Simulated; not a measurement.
# Ba3Mg12Ge9, r2SCAN: a self-consistent calculation at fixed positions

Program: an electronic-structure code (development build), plane waves with its own PAW datasets. The cell is a slab in vacuum. It was generated, and needn't be a real material.

## Input

Lengths are in Å, energies in eV and positions fractional. Keys for the starting density, mixing and convergence are left out.

```yaml
crystal:
  lattice:
    - [4.601308, 0.0, 0.0]
    - [-0.050615, 4.589065, 0.0]
    - [0.0, 0.0, 41.33356086]
  atoms:
    - { symbol: Ba, position: [0.025627, 0.011139, 0.23334846] }
    - { symbol: Ba, position: [0.049699, 0.062622, 0.44287327] }
    - { symbol: Ba, position: [0.024306, 0.036633, 0.65558969] }
    - { symbol: Mg, position: [0.021181, 0.520052, 0.29999723] }
    - { symbol: Mg, position: [0.027952, 0.50099, 0.50798543] }
    - { symbol: Mg, position: [0.015697, 0.57178, 0.71651194] }
    - { symbol: Mg, position: [0.489976, 0.017366, 0.30398676] }
    - { symbol: Mg, position: [0.520247, 0.015155, 0.50759467] }
    - { symbol: Mg, position: [0.538293, 0.041175, 0.71638806] }
    - { symbol: Mg, position: [0.016396, 0.524914, 0.37770281] }
    - { symbol: Mg, position: [0.027652, 0.578241, 0.5857657] }
    - { symbol: Mg, position: [0.996576, 0.572786, 0.79435597] }
    - { symbol: Mg, position: [0.508204, 0.028762, 0.37584832] }
    - { symbol: Mg, position: [0.514612, 0.053298, 0.58625118] }
    - { symbol: Mg, position: [0.520548, 0.078355, 0.79182107] }
    - { symbol: Ge, position: [0.002493, 0.018779, 0.33722825] }
    - { symbol: Ge, position: [0.0105, 0.051566, 0.54740249] }
    - { symbol: Ge, position: [0.013604, 0.049797, 0.75190213] }
    - { symbol: Ge, position: [0.498049, 0.508516, 0.26765657] }
    - { symbol: Ge, position: [0.522055, 0.536764, 0.47137105] }
    - { symbol: Ge, position: [0.516734, 0.572415, 0.68011161] }
    - { symbol: Ge, position: [0.493284, 0.482435, 0.20564403] }
    - { symbol: Ge, position: [0.523385, 0.499537, 0.41401479] }
    - { symbol: Ge, position: [0.512547, 0.572869, 0.61785315] }
kpoints:
  mp_grid: { grid: [4, 4, 1], shift: [0.5, 0.5, 0.0] }
magnetization:
  spin_polarized: false
scf:
  occupations: { method: fermi_dirac }
  lower_state_search: "off"
hamiltonian:
  pseudopotentials: { kind: paw }
  xc: r2scan
efield:
  axis: 3
  dipole_correction: true
  amplitude: -0.081
basis:
  ecutwfc: 500
```

## Result

- Free energy: -79743.9199 eV per cell, -3322.6633 eV per atom (its zero depends on the PAW datasets)
- Energy extrapolated to zero smearing: -79743.8664 eV per cell
- Valence electrons: 276
- k-points at the start of the run: 8
- Spin: not polarised

Electrons near each atom are the smooth valence density's integral over a sphere (radii in Å: Ba 1.40, Mg 1.40, Ge 1.40). The spheres may overlap, only waves up to 11 Å⁻¹ are summed, and the values aren't ionic charges.

| Atom | Electrons |
|---|---|
| Ba 1 | 7.37 |
| Ba 2 | 7.42 |
| Ba 3 | 7.42 |
| Mg 4 | 9.00 |
| Mg 5 | 8.95 |
| Mg 6 | 9.01 |
| Mg 7 | 9.02 |
| Mg 8 | 8.92 |
| Mg 9 | 9.02 |
| Mg 10 | 8.92 |
| Mg 11 | 9.00 |
| Mg 12 | 8.72 |
| Mg 13 | 8.93 |
| Mg 14 | 8.99 |
| Mg 15 | 8.73 |
| Ge 16 | 13.09 |
| Ge 17 | 13.04 |
| Ge 18 | 13.05 |
| Ge 19 | 13.11 |
| Ge 20 | 13.11 |
| Ge 21 | 13.08 |
| Ge 22 | 12.66 |
| Ge 23 | 13.11 |
| Ge 24 | 13.12 |

Long-wave Fourier components of the smooth valence density, as the integral over the cell of the density times exp(-iG·r), in electrons:

| h k l | d, Å | Re | Im |
|---|---|---|---|
| 0 0 1 | 41.334 | -130 | 3.23 |
| 0 0 2 | 20.667 | -49.2 | 3.09 |
| 0 0 3 | 13.778 | 19.8 | -2.74 |
| 0 0 4 | 10.333 | 34.2 | -7.94 |
| 0 0 5 | 8.267 | 5.37 | 9.78 |
| 0 0 6 | 6.889 | -13.7 | -1.02 |
| 0 0 7 | 5.905 | -9.14 | -3.91 |
| 0 0 8 | 5.167 | -4.85 | 4.89 |
| 1 0 0 | 4.601 | -17.6 | -1.50 |
| 0 0 9 | 4.593 | -6.33 | -7.53 |
| 0 1 0 | 4.589 | -15.6 | 1.20 |
| 1 0 1 | 4.573 | 3.50 | 15.4 |
| 1 0 -1 | 4.573 | 13.1 | -14.5 |
| 0 1 1 | 4.561 | -0.21 | 14.0 |

This state isn't known to be the ground state.
